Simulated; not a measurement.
# O4Ru2, r2SCAN +U: a self-consistent calculation at fixed positions

Program: an electronic-structure code (development build), plane waves with its own PAW datasets. The cell is a known structure type with other elements put in, then strained and with its atoms displaced. It was generated, and needn't be a real material.

## Input

Lengths are in Å, energies in eV and positions fractional. Keys for the starting density, mixing and convergence are left out.

```yaml
crystal:
  lattice:
    - [4.22839, -0.069359, 0.123889]
    - [-0.069359, 4.505798, 0.002711]
    - [0.085279, 0.001866, 3.003895]
  atoms:
    - { symbol: O, position: [0.314308, 0.289726, 0.986008] }
    - { symbol: O, position: [0.193868, 0.789873, 0.52702] }
    - { symbol: O, position: [0.645407, 0.703755, 0.013714] }
    - { symbol: O, position: [0.843779, 0.19256, 0.497901] }
    - { symbol: Ru, position: [0.998856, 0.997631, 0.988103] }
    - { symbol: Ru, position: [0.515835, 0.519427, 0.531115] }
kpoints:
  mp_grid: { grid: [4, 4, 6], shift: [0.0, 0.0, 0.0] }
magnetization:
  spin_polarized: false
scf:
  occupations: { method: fermi_dirac, width: 0.0113 }
  lower_state_search: "off"
hamiltonian:
  pseudopotentials: { kind: paw }
  xc: r2scan
  hubbard:
    projectors: all-electron-ortho-atomic
    sites: [{ species: Ru, l: d, u_eff: 1.79 }]
basis:
  ecutwfc: 500
```

## Result

- Free energy: -14046.9350 eV per cell, -2341.1558 eV per atom (its zero depends on the PAW datasets)
- Energy extrapolated to zero smearing: -14046.9344 eV per cell
- Valence electrons: 56
- k-points at the start of the run: 52
- Spin: not polarised

Electrons near each atom are the smooth valence density's integral over a sphere (radii in Å: O 0.95, Ru 1.40). The spheres may overlap, only waves up to 11 Å⁻¹ are summed, and the values aren't ionic charges.

| Atom | Electrons |
|---|---|
| O 1 | 5.87 |
| O 2 | 5.88 |
| O 3 | 6.01 |
| O 4 | 5.87 |
| Ru 5 | 16.53 |
| Ru 6 | 16.66 |

Eigenvalues of the Hubbard occupation matrices (for one spin):

- Ru 5 4d: 0.39 0.42 0.64 0.78 0.95
- Ru 6 4d: 0.39 0.42 0.68 0.80 0.89

Long-wave Fourier components of the smooth valence density, as the integral over the cell of the density times exp(-iG·r), in electrons:

| h k l | d, Å | Re | Im |
|---|---|---|---|
| 0 1 0 | 4.504 | 0.47 | 1.77 |
| 1 0 0 | 4.222 | -0.45 | 0.03 |
| 1 -1 0 | 3.130 | 22.0 | 2.20 |
| 1 1 0 | 3.032 | 21.6 | -3.33 |
| 0 0 1 | 3.000 | 0.15 | 3.28 |
| 1 0 1 | 2.515 | 9.42 | -1.53 |
| 0 1 1 | 2.500 | 11.0 | -1.74 |
| 0 1 -1 | 2.494 | 11.4 | -0.17 |
| 1 0 -1 | 2.381 | 6.70 | -0.15 |
| 0 2 0 | 2.252 | 2.01 | -2.38 |
| 1 -1 1 | 2.212 | 11.8 | 1.02 |
| 1 1 1 | 2.180 | -11.1 | 3.51 |
| 1 -1 -1 | 2.123 | 10.4 | -1.70 |
| 2 0 0 | 2.111 | 5.73 | -1.07 |

This state isn't known to be the ground state.
